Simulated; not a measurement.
# OsF6K, r2SCAN: a self-consistent calculation at fixed positions

Program: an electronic-structure code (development build), plane waves with its own PAW datasets. The cell matches entry 4031639 of the Crystallography Open Database, at 0.970 times its volume per atom.

## Input

Lengths are in Å, energies in eV and positions fractional. Keys for the starting density, mixing and convergence are left out.

```yaml
crystal:
  lattice:
    - [4.94094419, 0.0, 0.0]
    - [-0.61755368, 4.90219673, 0.0]
    - [-0.61755368, -0.70022614, 4.85193591]
  atoms:
    - { symbol: Os, position: [0.0, 0.0, 0.0] }
    - { symbol: F, position: [0.717, 0.789, 0.103] }
    - { symbol: F, position: [0.103, 0.717, 0.789] }
    - { symbol: F, position: [0.789, 0.103, 0.717] }
    - { symbol: F, position: [0.283, 0.211, 0.897] }
    - { symbol: F, position: [0.897, 0.283, 0.211] }
    - { symbol: F, position: [0.211, 0.897, 0.283] }
    - { symbol: K, position: [0.5, 0.5, 0.5] }
kpoints:
  mp_grid: { grid: [4, 4, 4], shift: [0.0, 0.0, 0.0] }
magnetization:
  spin_polarized: false
scf:
  occupations: { method: gaussian, width: 0.0449 }
  lower_state_search: "off"
hamiltonian:
  pseudopotentials: { kind: paw }
  xc: r2scan
basis:
  ecutwfc: 500
```

## Result

- Free energy: -17797.9426 eV per cell, -2224.7428 eV per atom (its zero depends on the PAW datasets)
- Energy extrapolated to zero smearing: -17797.9289 eV per cell
- Valence electrons: 67
- k-points at the start of the run: 14
- Spin: not polarised

Electrons near each atom are the smooth valence density's integral over a sphere (radii in Å: Os 1.40, F 0.96, K 1.40). The spheres may overlap, only waves up to 11 Å⁻¹ are summed, and the values aren't ionic charges.

| Atom | Electrons |
|---|---|
| Os 1 | 16.96 |
| F 2 | 6.82 |
| F 3 | 6.82 |
| F 4 | 6.82 |
| F 5 | 6.82 |
| F 6 | 6.82 |
| F 7 | 6.82 |
| K 8 | 7.79 |

Long-wave Fourier components of the smooth valence density, as its integral over the cell times exp(-iG·r), in electrons:

| h k l | d, Å | Re | Im |
|---|---|---|---|
| 0 0 1 | 4.852 | 16.1 | 0.00 |
| 1 0 0 | 4.852 | 16.1 | 0.00 |
| 0 1 0 | 4.852 | 16.1 | 0.00 |
| 1 0 -1 | 3.706 | 13.4 | 0.00 |
| 0 1 -1 | 3.706 | 13.4 | 0.00 |
| 1 -1 0 | 3.706 | 13.4 | 0.00 |
| 0 1 1 | 3.209 | 17.0 | 0.00 |
| 1 0 1 | 3.209 | 17.0 | 0.00 |
| 1 1 0 | 3.209 | 17.0 | 0.00 |
| 1 1 -1 | 2.945 | 10.4 | 0.00 |
| 1 -1 1 | 2.945 | 10.4 | 0.00 |
| 1 -1 -1 | 2.945 | 10.4 | 0.00 |
| 1 1 1 | 2.470 | -19.6 | 0.00 |
| 0 0 2 | 2.426 | -3.60 | 0.00 |

This state isn't known to be the ground state.
